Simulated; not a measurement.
# Rh2Ta2, a composed functional: a self-consistent calculation at fixed positions

Program: an electronic-structure code (development build), plane waves with its own PAW datasets. The cell is a known structure type with other elements put in, at an estimated volume. It was generated, and needn't be a real material.

## Input

Lengths are in Å, energies in eV and positions fractional. Keys for the starting density, mixing and convergence are left out.

```yaml
crystal:
  lattice:
    - [2.938416, 3.428067, 0.0]
    - [2.938416, -3.428067, 0.0]
    - [0.0, 0.0, -2.837441]
  atoms:
    - { symbol: Rh, position: [0.22, 0.78, 0.5] }
    - { symbol: Rh, position: [0.78, 0.22, 0.5] }
    - { symbol: Ta, position: [0.28, 0.28, 0.0] }
    - { symbol: Ta, position: [0.72, 0.72, 0.0] }
kpoints:
  mp_grid: { grid: [4, 4, 6], shift: [0.0, 0.0, 0.0] }
magnetization:
  spin_polarized: false
scf:
  occupations: { method: tetrahedron }
  lower_state_search: "off"
hamiltonian:
  pseudopotentials: { kind: paw }
  xc: { exchange: { rpw86: 0.16, slater: 0.84 }, correlation: pbe }
basis:
  ecutwfc: 420
```

## Result

- Free energy: -31854.4997 eV per cell, -7963.6249 eV per atom (its zero depends on the PAW datasets)
- Valence electrons: 60
- k-points at the start of the run: 28
- Spin: not polarised

Electrons near each atom are the smooth valence density's integral over a sphere (radii in Å: Rh 1.40, Ta 1.40). The spheres may overlap, only waves up to 11 Å⁻¹ are summed, and the values aren't ionic charges.

| Atom | Electrons |
|---|---|
| Rh 1 | 16.73 |
| Rh 2 | 16.73 |
| Ta 3 | 11.66 |
| Ta 4 | 11.66 |

Long-wave Fourier components of the smooth valence density, as its integral over the cell times exp(-iG·r), in electrons:

| h k l | d, Å | Re | Im |
|---|---|---|---|
| 0 1 0 | 4.462 | 1.57 | 0.00 |
| 1 0 0 | 4.462 | 1.57 | 0.00 |
| 1 -1 0 | 3.428 | -6.72 | 0.00 |
| 1 1 0 | 2.938 | 9.10 | 0.00 |
| 0 0 1 | 2.837 | -8.05 | 0.00 |
| 0 1 1 | 2.394 | -4.97 | 0.00 |
| 0 1 -1 | 2.394 | -4.97 | 0.00 |
| 1 0 1 | 2.394 | -4.97 | 0.00 |
| 1 0 -1 | 2.394 | -4.97 | 0.00 |
| 0 2 0 | 2.231 | -22.2 | 0.00 |
| 2 0 0 | 2.231 | -22.2 | 0.00 |
| 1 -1 1 | 2.186 | 22.2 | 0.00 |
| 1 -1 -1 | 2.186 | 22.2 | 0.00 |
| 1 -2 0 | 2.130 | -9.22 | 0.00 |

This state isn't known to be the ground state.
